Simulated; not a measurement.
# SiAs2O6, r2SCAN: a self-consistent calculation at fixed positions

Program: an electronic-structure code (development build), plane waves with its own PAW datasets. The cell is a known structure type with other elements put in, then strained and with its atoms displaced. It was generated, and needn't be a real material.

## Input

Lengths are in Å, energies in eV and positions fractional. Keys for the starting density, mixing and convergence are left out.

```yaml
crystal:
  lattice:
    - [4.690128, 0.001884, -0.001091]
    - [-2.343433, 4.064003, -8.9e-05]
    - [-0.001099, -0.000739, 4.731918]
  atoms:
    - { symbol: Si, position: [0.975204, 0.966545, 0.996072] }
    - { symbol: As, position: [0.335059, 0.674295, 0.506538] }
    - { symbol: As, position: [0.667528, 0.353545, 0.511633] }
    - { symbol: O, position: [0.630213, 0.993619, 0.290849] }
    - { symbol: O, position: [0.010298, 0.629653, 0.290146] }
    - { symbol: O, position: [0.37098, 0.357878, 0.287723] }
    - { symbol: O, position: [0.991885, 0.365389, 0.717065] }
    - { symbol: O, position: [0.377143, 0.005999, 0.699559] }
    - { symbol: O, position: [0.609903, 0.624972, 0.714357] }
kpoints:
  mp_grid: { grid: [5, 5, 4], shift: [0.0, 0.0, 0.0] }
magnetization:
  spin_polarized: false
scf:
  occupations: { method: cold, width: 0.1454 }
  lower_state_search: "off"
hamiltonian:
  pseudopotentials: { kind: paw }
  xc: r2scan
basis:
  ecutwfc: 500
```

## Result

- Free energy: -13772.7969 eV per cell, -1530.3108 eV per atom (its zero depends on the PAW datasets)
- Energy extrapolated to zero smearing: -13772.7969 eV per cell
- Valence electrons: 70
- k-points at the start of the run: 51
- Spin: not polarised

Electrons near each atom are the smooth valence density's integral over a sphere (radii in Å: Si 1.40, As 1.40, O 0.95). The spheres may overlap, only waves up to 11 Å⁻¹ are summed, and the values aren't ionic charges.

| Atom | Electrons |
|---|---|
| Si 1 | 2.94 |
| As 2 | 17.14 |
| As 3 | 17.03 |
| O 4 | 5.87 |
| O 5 | 5.91 |
| O 6 | 5.87 |
| O 7 | 5.88 |
| O 8 | 5.98 |
| O 9 | 6.01 |

Long-wave Fourier components of the smooth valence density, as its integral over the cell times exp(-iG·r), in electrons:

| h k l | d, Å | Re | Im |
|---|---|---|---|
| 0 0 1 | 4.732 | -30.0 | 1.35 |
| 0 1 0 | 4.065 | -13.9 | 0.90 |
| 1 0 0 | 4.064 | -14.2 | -0.04 |
| 1 -1 0 | 4.061 | -12.8 | -0.53 |
| 0 1 -1 | 3.084 | 11.2 | 0.21 |
| 1 0 -1 | 3.084 | 12.8 | 1.28 |
| 0 1 1 | 3.083 | 12.2 | -1.69 |
| 1 0 1 | 3.082 | 11.6 | -0.55 |
| 1 -1 -1 | 3.082 | 11.4 | 1.35 |
| 1 -1 1 | 3.081 | 11.1 | 0.41 |
| 0 0 2 | 2.366 | -2.49 | -1.84 |
| 1 1 0 | 2.347 | 6.56 | -1.43 |
| 1 -2 0 | 2.346 | 7.14 | 2.94 |
| 2 -1 0 | 2.345 | 4.91 | 0.99 |

This state isn't known to be the ground state.
